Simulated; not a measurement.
# SeSc, revPBE with spin-orbit coupling: a self-consistent calculation at fixed positions

Program: an electronic-structure code (development build), plane waves with its own PAW datasets. The cell is strained, with displaced atoms. It was generated, and needn't be a real material.

## Input

Lengths are in Å, energies in eV and positions fractional. Keys for the starting density, mixing and convergence are left out.

```yaml
crystal:
  lattice:
    - [0.109115, 2.736558, 2.830228]
    - [2.6523, 0.081389, 2.857954]
    - [2.663978, 2.775961, 0.069712]
  atoms:
    - { symbol: Se, position: [0.509639, 0.499282, 0.502628] }
    - { symbol: Sc, position: [0.022592, 0.986619, 0.996102] }
kpoints:
  mp_grid: { grid: [6, 6, 6], shift: [0.5, 0.5, 0.0] }
magnetization:
  noncollinear: true
  spin_orbit: true
scf:
  occupations: { method: gaussian, width: 0.0635 }
hamiltonian:
  pseudopotentials: { kind: paw_fr }
  xc: revpbe
basis:
  ecutwfc: 420
```

## Result

- Free energy: -7615.4732 eV per cell, -3807.7366 eV per atom (its zero depends on the PAW datasets)
- Energy extrapolated to zero smearing: -7615.4713 eV per cell
- Valence electrons: 27
- k-points at the start of the run: 108
- Spin: spinor wavefunctions, with every site's spin moment under 0.01 μB

Electrons near each atom are the smooth valence density's integral over a sphere (radii in Å: Se 1.40, Sc 1.40). The spheres may overlap, only waves up to 11 Å⁻¹ are summed, and the values aren't ionic charges.

| Atom | Electrons |
|---|---|
| Se 1 | 15.30 |
| Sc 2 | 9.65 |

Long-wave Fourier components of the smooth valence density, as the integral over the cell of the density times exp(-iG·r), in electrons:

| h k l | d, Å | Re | Im |
|---|---|---|---|
| 1 1 1 | 3.226 | -4.69 | 0.61 |
| 0 0 1 | 3.119 | -4.66 | 0.35 |
| 0 1 0 | 3.096 | -4.67 | 0.51 |
| 1 0 0 | 3.052 | -4.67 | -0.25 |
| 1 1 0 | 2.808 | 16.4 | -0.93 |
| 1 0 1 | 2.713 | 15.9 | -1.46 |
| 0 1 1 | 2.600 | 15.3 | 0.48 |
| 2 1 1 | 1.965 | 11.5 | -1.71 |
| 1 2 1 | 1.942 | 11.4 | -0.32 |
| 0 1 -1 | 1.938 | 11.5 | 0.39 |
| 1 1 2 | 1.921 | 11.3 | -0.70 |
| 1 0 -1 | 1.875 | 10.9 | -0.93 |
| 1 -1 0 | 1.837 | 10.6 | -1.26 |
| 2 2 1 | 1.707 | -3.28 | 0.55 |

This state isn't known to be the ground state.
